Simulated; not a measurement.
# C8Cl8O16Pb8, r2SCAN: a self-consistent calculation at fixed positions

Program: an electronic-structure code (development build), plane waves with its own PAW datasets. The cell is a slab in vacuum. It was generated, and needn't be a real material.

## Input

Lengths are in Å, energies in eV and positions fractional. Keys for the starting density, mixing and convergence are left out.

```yaml
crystal:
  lattice:
    - [4.135605, 0.0, 0.0]
    - [-0.646337, -9.396675, 0.0]
    - [0.0, 0.0, 28.618482]
  atoms:
    - { symbol: C, position: [0.42246, 0.485951, 0.089683] }
    - { symbol: C, position: [0.37204, 0.490965, 0.232947] }
    - { symbol: C, position: [0.385493, 0.466355, 0.375497] }
    - { symbol: C, position: [0.408526, 0.457319, 0.520249] }
    - { symbol: C, position: [0.650205, 0.49196, 0.053906] }
    - { symbol: C, position: [0.65031, 0.495955, 0.193544] }
    - { symbol: C, position: [0.662124, 0.463864, 0.345118] }
    - { symbol: C, position: [0.68237, 0.462703, 0.485786] }
    - { symbol: Cl, position: [0.295729, 0.109915, 0.034129] }
    - { symbol: Cl, position: [0.25623, 0.105243, 0.186546] }
    - { symbol: Cl, position: [0.290396, 0.09289, 0.330201] }
    - { symbol: Cl, position: [0.327398, 0.068521, 0.474995] }
    - { symbol: Cl, position: [0.740115, 0.862637, 0.10175] }
    - { symbol: Cl, position: [0.762564, 0.871786, 0.249114] }
    - { symbol: Cl, position: [0.781791, 0.848236, 0.392334] }
    - { symbol: Cl, position: [0.777273, 0.824676, 0.531759] }
    - { symbol: O, position: [0.350527, 0.389063, 0.112142] }
    - { symbol: O, position: [0.336385, 0.373206, 0.257161] }
    - { symbol: O, position: [0.383663, 0.356569, 0.401013] }
    - { symbol: O, position: [0.321159, 0.336261, 0.547023] }
    - { symbol: O, position: [0.234323, 0.60079, 0.097299] }
    - { symbol: O, position: [0.259909, 0.594154, 0.242318] }
    - { symbol: O, position: [0.240634, 0.581123, 0.383845] }
    - { symbol: O, position: [0.251031, 0.571739, 0.531035] }
    - { symbol: O, position: [0.669276, 0.595536, 0.033192] }
    - { symbol: O, position: [0.681412, 0.595298, 0.175592] }
    - { symbol: O, position: [0.682057, 0.600278, 0.325039] }
    - { symbol: O, position: [0.683661, 0.574171, 0.460784] }
    - { symbol: O, position: [0.811091, 0.383591, 0.046898] }
    - { symbol: O, position: [0.798125, 0.378978, 0.196105] }
    - { symbol: O, position: [0.789904, 0.369492, 0.331112] }
    - { symbol: O, position: [0.812272, 0.351821, 0.482583] }
    - { symbol: Pb, position: [0.777362, 0.221409, 0.114893] }
    - { symbol: Pb, position: [0.808147, 0.21501, 0.259227] }
    - { symbol: Pb, position: [0.811055, 0.191394, 0.395635] }
    - { symbol: Pb, position: [0.867776, 0.171267, 0.538026] }
    - { symbol: Pb, position: [0.246115, 0.775836, 0.033581] }
    - { symbol: Pb, position: [0.205668, 0.756379, 0.179822] }
    - { symbol: Pb, position: [0.237017, 0.75227, 0.322352] }
    - { symbol: Pb, position: [0.280347, 0.735244, 0.460248] }
kpoints:
  mp_grid: { grid: [4, 2, 1], shift: [0.5, 0.5, 0.0] }
magnetization:
  spin_polarized: false
scf:
  occupations: { method: gaussian, width: 0.1117 }
  lower_state_search: "off"
hamiltonian:
  pseudopotentials: { kind: paw }
  xc: r2scan
basis:
  ecutwfc: 500
```

## Result

- Free energy: -115147.1347 eV per cell, -2878.6784 eV per atom (its zero depends on the PAW datasets)
- Energy extrapolated to zero smearing: -115147.1347 eV per cell
- Valence electrons: 296
- k-points at the start of the run: 4
- Spin: not polarised

Electrons near each atom are the smooth valence density's integral over a sphere (radii in Å: C 1.06, Cl 1.28, O 0.95, Pb 1.40). The spheres may overlap, only waves up to 11 Å⁻¹ are summed, and the values aren't ionic charges.

| Atom | Electrons |
|---|---|
| C 1 | 5.95 |
| C 2 | 5.95 |
| C 3 | 5.58 |
| C 4 | 4.87 |
| C 5 | 6.37 |
| C 6 | 6.37 |
| C 7 | 5.84 |
| C 8 | 5.80 |
| Cl 9 | 6.15 |
| Cl 10 | 6.21 |
| Cl 11 | 6.23 |
| Cl 12 | 6.21 |
| Cl 13 | 6.20 |
| Cl 14 | 6.21 |
| Cl 15 | 6.23 |
| Cl 16 | 6.18 |
| O 17 | 6.19 |
| O 18 | 5.93 |
| O 19 | 5.98 |
| O 20 | 5.78 |
| O 21 | 5.81 |
| O 22 | 6.21 |
| O 23 | 5.93 |
| O 24 | 5.79 |
| O 25 | 6.20 |
| O 26 | 6.34 |
| O 27 | 5.81 |
| O 28 | 5.98 |
| O 29 | 5.93 |
| O 30 | 5.95 |
| O 31 | 6.19 |
| O 32 | 6.07 |
| Pb 33 | 11.73 |
| Pb 34 | 11.77 |
| Pb 35 | 11.75 |
| Pb 36 | 11.77 |
| Pb 37 | 11.72 |
| Pb 38 | 11.75 |
| Pb 39 | 11.79 |
| Pb 40 | 11.79 |

Long-wave Fourier components of the smooth valence density, as its integral over the cell times exp(-iG·r), in electrons:

| h k l | d, Å | Re | Im |
|---|---|---|---|
| 0 0 1 | 28.619 | -38.9 | -156 |
| 0 0 2 | 14.309 | 33.2 | -14.2 |
| 0 0 3 | 9.540 | -25.9 | -32.6 |
| 0 1 0 | 9.397 | -45.2 | -4.83 |
| 0 1 1 | 8.928 | 2.82 | 39.3 |
| 0 1 -1 | 8.928 | 2.12 | -14.1 |
| 0 1 2 | 7.854 | -6.53 | 5.68 |
| 0 1 -2 | 7.854 | 0.88 | -2.02 |
| 0 0 4 | 7.155 | 21.8 | -30.1 |
| 0 1 3 | 6.694 | 13.7 | 16.5 |
| 0 1 -3 | 6.694 | -3.22 | -0.60 |
| 0 0 5 | 5.724 | -13.3 | -4.03 |
| 0 1 4 | 5.692 | -10.5 | 9.88 |
| 0 1 -4 | 5.692 | 6.84 | 2.16 |

This state isn't known to be the ground state.
